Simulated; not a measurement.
# BaEr2CoO5, PBE: a self-consistent calculation at fixed positions

Program: an electronic-structure code (development build), plane waves with its own PAW datasets. The cell is strained, with displaced atoms. It was generated, and needn't be a real material.

## Input

Lengths are in Å, energies in eV and positions fractional. Keys for the starting density, mixing and convergence are left out.

```yaml
crystal:
  lattice:
    - [-0.203433, 5.877603, 0.02469]
    - [3.727881, -0.131649, -0.024789]
    - [1.800134, 2.848542, -5.708588]
  atoms:
    - { symbol: Ba, position: [0.987325, 0.978495, 0.012206] }
    - { symbol: Er, position: [0.679468, 0.201333, 0.599011] }
    - { symbol: Er, position: [0.298918, 0.798811, 0.416849] }
    - { symbol: Co, position: [0.500474, 0.515682, 0.995301] }
    - { symbol: O, position: [0.506453, 0.010629, 0.980059] }
    - { symbol: O, position: [0.092239, 0.37633, 0.300296] }
    - { symbol: O, position: [0.59442, 0.343917, 0.306896] }
    - { symbol: O, position: [0.882635, 0.661671, 0.700914] }
    - { symbol: O, position: [0.408978, 0.645075, 0.685285] }
kpoints:
  mp_grid: { grid: [4, 5, 3], shift: [0.0, 0.5, 0.5] }
magnetization:
  spin_polarized: false
scf:
  occupations: { method: fermi_dirac }
  lower_state_search: "off"
hamiltonian:
  pseudopotentials: { kind: paw }
  xc: pbe
basis:
  ecutwfc: 420
```

## Result

- Free energy: -38093.7954 eV per cell, -4232.6439 eV per atom (its zero depends on the PAW datasets)
- Energy extrapolated to zero smearing: -38093.1797 eV per cell
- Valence electrons: 101
- k-points at the start of the run: 31
- Spin: not polarised

Electrons near each atom are the smooth valence density's integral over a sphere (radii in Å: Ba 1.40, Er 1.40, Co 1.39, O 0.95). The spheres may overlap, only waves up to 11 Å⁻¹ are summed, and the values aren't ionic charges.

| Atom | Electrons |
|---|---|
| Ba 1 | 7.37 |
| Er 2 | 20.24 |
| Er 3 | 20.17 |
| Co 4 | 17.02 |
| O 5 | 5.76 |
| O 6 | 5.59 |
| O 7 | 5.65 |
| O 8 | 5.61 |
| O 9 | 5.68 |

Long-wave Fourier components of the smooth valence density, as its integral over the cell times exp(-iG·r), in electrons:

| h k l | d, Å | Re | Im |
|---|---|---|---|
| 0 0 1 | 5.708 | -11.7 | 2.10 |
| 1 0 0 | 5.234 | -28.1 | 0.68 |
| 1 0 1 | 5.202 | -21.3 | -1.56 |
| 0 1 1 | 3.551 | -6.40 | 1.43 |
| 0 1 0 | 3.524 | -6.40 | 2.13 |
| 1 -1 0 | 3.246 | -18.1 | -1.23 |
| 1 0 -1 | 3.204 | 12.1 | 5.02 |
| 1 0 2 | 3.181 | 6.81 | -2.74 |
| 1 1 1 | 3.047 | -17.3 | -1.06 |
| 2 0 1 | 2.933 | 30.3 | 1.78 |
| 0 0 2 | 2.854 | 17.6 | -0.07 |
| 1 -1 -1 | 2.841 | 33.1 | 1.73 |
| 1 -1 1 | 2.803 | 35.0 | 2.68 |
| 1 1 2 | 2.696 | 34.6 | -2.67 |

This state isn't known to be the ground state.
